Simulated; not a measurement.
# TmGe, PBE: a self-consistent calculation at fixed positions

Program: an electronic-structure code (development build), plane waves with its own PAW datasets. The cell is a known structure type with other elements put in, then strained and with its atoms displaced. It was generated, and needn't be a real material.

## Input

Lengths are in Å, energies in eV and positions fractional. Keys for the starting density, mixing and convergence are left out.

```yaml
crystal:
  lattice:
    - [-0.019851, 2.882232, 2.761149]
    - [2.877206, 0.03071, 2.710588]
    - [2.892889, 2.847355, 0.015026]
  atoms:
    - { symbol: Tm, position: [0.071174, 0.027464, 0.936505] }
    - { symbol: Ge, position: [0.591277, 0.455954, 0.566482] }
kpoints:
  mp_grid: { grid: [6, 6, 6], shift: [0.5, 0.0, 0.0] }
magnetization:
  spin_polarized: false
scf:
  occupations: { method: fermi_dirac }
  lower_state_search: "off"
hamiltonian:
  pseudopotentials: { kind: paw }
  xc: pbe
basis:
  ecutwfc: 420
```

## Result

- Free energy: -17206.3804 eV per cell, -8603.1902 eV per atom (its zero depends on the PAW datasets)
- Energy extrapolated to zero smearing: -17206.2254 eV per cell
- Valence electrons: 37
- k-points at the start of the run: 108
- Spin: not polarised

Electrons near each atom are the smooth valence density's integral over a sphere (radii in Å: Tm 1.40, Ge 1.40). The spheres may overlap, only waves up to 11 Å⁻¹ are summed, and the values aren't ionic charges.

| Atom | Electrons |
|---|---|
| Tm 1 | 21.04 |
| Ge 2 | 13.11 |

Long-wave Fourier components of the smooth valence density, as the integral over the cell of the density times exp(-iG·r), in electrons:

| h k l | d, Å | Re | Im |
|---|---|---|---|
| 1 0 0 | 3.300 | 6.39 | -1.62 |
| 1 1 1 | 3.269 | 8.44 | 3.07 |
| 0 0 1 | 3.244 | 5.88 | 10.6 |
| 0 1 0 | 3.220 | 6.42 | -5.60 |
| 0 1 1 | 2.895 | 24.4 | 2.10 |
| 1 0 1 | 2.849 | 20.3 | -8.63 |
| 1 1 0 | 2.728 | 20.8 | -11.2 |
| 1 -1 0 | 2.032 | 16.2 | -8.72 |
| 1 1 2 | 2.029 | 14.7 | -4.56 |
| 1 0 -1 | 1.998 | 14.9 | -9.82 |
| 2 1 1 | 1.994 | 11.1 | -14.1 |
| 1 2 1 | 1.973 | 17.1 | -7.43 |
| 0 1 -1 | 1.947 | 15.0 | -1.57 |
| 1 -1 -1 | 1.744 | 1.99 | -3.52 |

This state isn't known to be the ground state. Spin polarisation was switched off, and a magnetic state may lie much lower.
